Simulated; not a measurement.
# Sb2Cl6Re, a composed functional: a self-consistent calculation at fixed positions

Program: an electronic-structure code (development build), plane waves with its own PAW datasets. The cell is a known structure type with other elements put in, at an estimated volume. It was generated, and needn't be a real material.

## Input

Lengths are in Å, energies in eV and positions fractional. Keys for the starting density, mixing and convergence are left out.

```yaml
crystal:
  lattice:
    - [0.0, 4.941045, 4.941045]
    - [4.941045, 0.0, 4.941045]
    - [4.941045, 4.941045, 0.0]
  atoms:
    - { symbol: Sb, position: [0.25, 0.25, 0.25] }
    - { symbol: Sb, position: [0.75, 0.75, 0.75] }
    - { symbol: Cl, position: [0.7698, 0.2302, 0.2302] }
    - { symbol: Cl, position: [0.2302, 0.7698, 0.2302] }
    - { symbol: Cl, position: [0.2302, 0.7698, 0.7698] }
    - { symbol: Cl, position: [0.7698, 0.2302, 0.7698] }
    - { symbol: Cl, position: [0.2302, 0.2302, 0.7698] }
    - { symbol: Cl, position: [0.7698, 0.7698, 0.2302] }
    - { symbol: Re, position: [0.0, 0.0, 0.0] }
kpoints:
  mp_grid: { grid: [2, 2, 2], shift: [0, 0, 0] }
magnetization:
  spin_polarized: false
scf:
  occupations: { method: gaussian, width: 0.0403 }
hamiltonian:
  pseudopotentials: { kind: paw }
  xc:
    exchange: pbe
    correlation: pbe
    exx: { coeff: 0.41, omega: 0.153 }
basis:
  ecutwfc: 420
```

## Result

The hybrid ran on the mesh above. Its free energy and density were then corrected to a 3×3×3 mesh, by adding the change that a PBE run showed between the two meshes.

- Free energy: -30334.4982 eV per cell, -3370.4998 eV per atom (its zero depends on the PAW datasets)
- Valence electrons: 87
- k-points at the start of the run: 3
- Spin: not polarised

Electrons near each atom are the smooth valence density's integral over a sphere (radii in Å: Sb 1.40, Cl 1.28, Re 1.40). The spheres may overlap, only waves up to 11 Å⁻¹ are summed, and the values aren't ionic charges.

| Atom | Electrons |
|---|---|
| Sb 1 | 12.56 |
| Sb 2 | 12.56 |
| Cl 3 | 6.27 |
| Cl 4 | 6.27 |
| Cl 5 | 6.27 |
| Cl 6 | 6.27 |
| Cl 7 | 6.27 |
| Cl 8 | 6.27 |
| Re 9 | 14.06 |

Long-wave Fourier components of the smooth valence density, as its integral over the cell times exp(-iG·r), in electrons:

| h k l | d, Å | Re | Im |
|---|---|---|---|
| 0 0 1 | 5.705 | 16.7 | 0.00 |
| 0 1 0 | 5.705 | 16.7 | 0.00 |
| 1 0 0 | 5.705 | 16.7 | 0.00 |
| 1 1 1 | 5.705 | 16.7 | 0.00 |
| 0 1 1 | 4.941 | -0.64 | 0.00 |
| 1 0 1 | 4.941 | -0.64 | 0.00 |
| 1 1 0 | 4.941 | -0.64 | 0.00 |
| 0 1 -1 | 3.494 | 20.9 | 0.00 |
| 1 0 -1 | 3.494 | 20.9 | 0.00 |
| 1 1 2 | 3.494 | 20.9 | 0.00 |
| 1 2 1 | 3.494 | 20.9 | 0.00 |
| 1 -1 0 | 3.494 | 20.9 | 0.00 |
| 2 1 1 | 3.494 | 20.9 | 0.00 |
| 0 1 2 | 2.980 | 7.27 | 0.00 |

This state isn't known to be the ground state.
